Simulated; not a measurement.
# CsIF3, PBEsol with spin-orbit coupling: a self-consistent calculation at fixed positions

Program: an electronic-structure code (development build), plane waves with its own PAW datasets. The cell is a known structure type with other elements put in, at an estimated volume. It was generated, and needn't be a real material.

## Input

Lengths are in Å, energies in eV and positions fractional. Keys for the starting density, mixing and convergence are left out.

```yaml
crystal:
  lattice:
    - [4.712362, 0.0, 0.0]
    - [0.0, 4.712362, 0.0]
    - [0.0, 0.0, 4.712362]
  atoms:
    - { symbol: Cs, position: [0.0, 0.0, 0.0] }
    - { symbol: I, position: [0.5, 0.5, 0.5] }
    - { symbol: F, position: [0.5, 0.5, 0.0] }
    - { symbol: F, position: [0.0, 0.5, 0.5] }
    - { symbol: F, position: [0.5, 0.0, 0.5] }
kpoints:
  mp_grid: { grid: [4, 4, 4], shift: [0.5, 0.5, 0.5] }
magnetization:
  noncollinear: true
  spin_orbit: true
scf:
  occupations: { method: gaussian, width: 0.0373 }
hamiltonian:
  pseudopotentials: { kind: paw_fr }
  xc: pbesol
basis:
  ecutwfc: 420
```

## Result

- Free energy: -15426.3498 eV per cell, -3085.2700 eV per atom (its zero depends on the PAW datasets)
- Energy extrapolated to zero smearing: -15426.3498 eV per cell
- Valence electrons: 47
- k-points at the start of the run: 4
- Spin: spinor wavefunctions, with every site's spin moment under 0.01 μB

Electrons near each atom are the smooth valence density's integral over a sphere (radii in Å: Cs 1.40, I 1.40, F 0.96). The spheres may overlap, only waves up to 11 Å⁻¹ are summed, and the values aren't ionic charges.

| Atom | Electrons |
|---|---|
| Cs 1 | 6.68 |
| I 2 | 14.88 |
| F 3 | 6.61 |
| F 4 | 6.61 |
| F 5 | 6.61 |

Long-wave Fourier components of the smooth valence density, as its integral over the cell times exp(-iG·r), in electrons:

| h k l | d, Å | Re | Im |
|---|---|---|---|
| 0 0 1 | 4.712 | -14.1 | 0.00 |
| 0 1 0 | 4.712 | -14.1 | 0.00 |
| 1 0 0 | 4.712 | -14.1 | 0.00 |
| 0 1 1 | 3.332 | 8.72 | 0.00 |
| 0 1 -1 | 3.332 | 8.72 | 0.00 |
| 1 0 1 | 3.332 | 8.72 | 0.00 |
| 1 0 -1 | 3.332 | 8.72 | 0.00 |
| 1 1 0 | 3.332 | 8.72 | 0.00 |
| 1 -1 0 | 3.332 | 8.72 | 0.00 |
| 1 1 1 | 2.721 | 8.66 | 0.00 |
| 1 1 -1 | 2.721 | 8.66 | 0.00 |
| 1 -1 1 | 2.721 | 8.66 | 0.00 |
| 1 -1 -1 | 2.721 | 8.66 | 0.00 |
| 0 0 2 | 2.356 | 23.3 | 0.00 |

This state isn't known to be the ground state.
